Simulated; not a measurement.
# Pb2Cl2B2H2, r2SCAN with spin-orbit coupling: a self-consistent calculation at fixed positions

Program: an electronic-structure code (development build), plane waves with its own PAW datasets. The cell is a known structure type with other elements put in, at an estimated volume. It was generated, and needn't be a real material.

## Input

Lengths are in Å, energies in eV and positions fractional. Keys for the starting density, mixing and convergence are left out.

```yaml
crystal:
  lattice:
    - [0.0, 3.960465, 0.0]
    - [5.370751, -1.980233, 0.0]
    - [-2.097702, 1.980233, -6.357743]
  atoms:
    - { symbol: Pb, position: [0.1719, 0.103, 0.7592] }
    - { symbol: Pb, position: [0.8281, 0.897, 0.2408] }
    - { symbol: Cl, position: [0.4332, 0.6754, 0.809] }
    - { symbol: Cl, position: [0.5668, 0.3246, 0.191] }
    - { symbol: B, position: [0.198, 0.805, 0.409] }
    - { symbol: B, position: [0.802, 0.195, 0.591] }
    - { symbol: H, position: [0.108, 0.626, 0.41] }
    - { symbol: H, position: [0.892, 0.374, 0.59] }
kpoints:
  mp_grid: { grid: [5, 4, 3], shift: [0.5, 0.0, 0.0] }
magnetization:
  noncollinear: true
  spin_orbit: true
scf:
  occupations: { method: fermi_dirac }
hamiltonian:
  pseudopotentials: { kind: paw_fr }
  xc: r2scan
basis:
  ecutwfc: 500
```

## Result

- Free energy: -26281.4387 eV per cell, -3285.1798 eV per atom (its zero depends on the PAW datasets)
- Energy extrapolated to zero smearing: -26281.3943 eV per cell
- Valence electrons: 50
- k-points at the start of the run: 31
- Spin: spinor wavefunctions, with every site's spin moment under 0.01 μB

Electrons near each atom are the smooth valence density's integral over a sphere (radii in Å: Pb 1.40, Cl 1.28, B 1.15, H 0.66). The spheres may overlap, only waves up to 11 Å⁻¹ are summed, and the values aren't ionic charges.

| Atom | Electrons |
|---|---|
| Pb 1 | 12.06 |
| Pb 2 | 12.06 |
| Cl 3 | 6.17 |
| Cl 4 | 6.17 |
| B 5 | 2.99 |
| B 6 | 2.99 |
| H 7 | 1.00 |
| H 8 | 1.00 |

Long-wave Fourier components of the smooth valence density, as its integral over the cell times exp(-iG·r), in electrons:

| h k l | d, Å | Re | Im |
|---|---|---|---|
| 0 0 1 | 6.358 | 0.07 | 0.00 |
| 0 1 0 | 5.100 | 12.6 | 0.00 |
| 0 1 -1 | 4.775 | -7.58 | 0.00 |
| 1 0 0 | 3.658 | 2.49 | 0.00 |
| 1 -1 1 | 3.658 | 2.49 | 0.00 |
| 0 1 1 | 3.481 | 4.89 | 0.00 |
| 1 0 1 | 3.442 | 11.6 | 0.00 |
| 1 -1 0 | 3.442 | 11.6 | 0.00 |
| 0 1 -2 | 3.182 | -3.18 | 0.00 |
| 0 0 2 | 3.179 | -19.4 | 0.00 |
| 1 0 -1 | 2.955 | -17.1 | 0.00 |
| 1 -1 2 | 2.955 | -17.1 | 0.00 |
| 0 2 -1 | 2.674 | -17.1 | 0.00 |
| 1 1 0 | 2.654 | 4.47 | 0.00 |

This state isn't known to be the ground state.
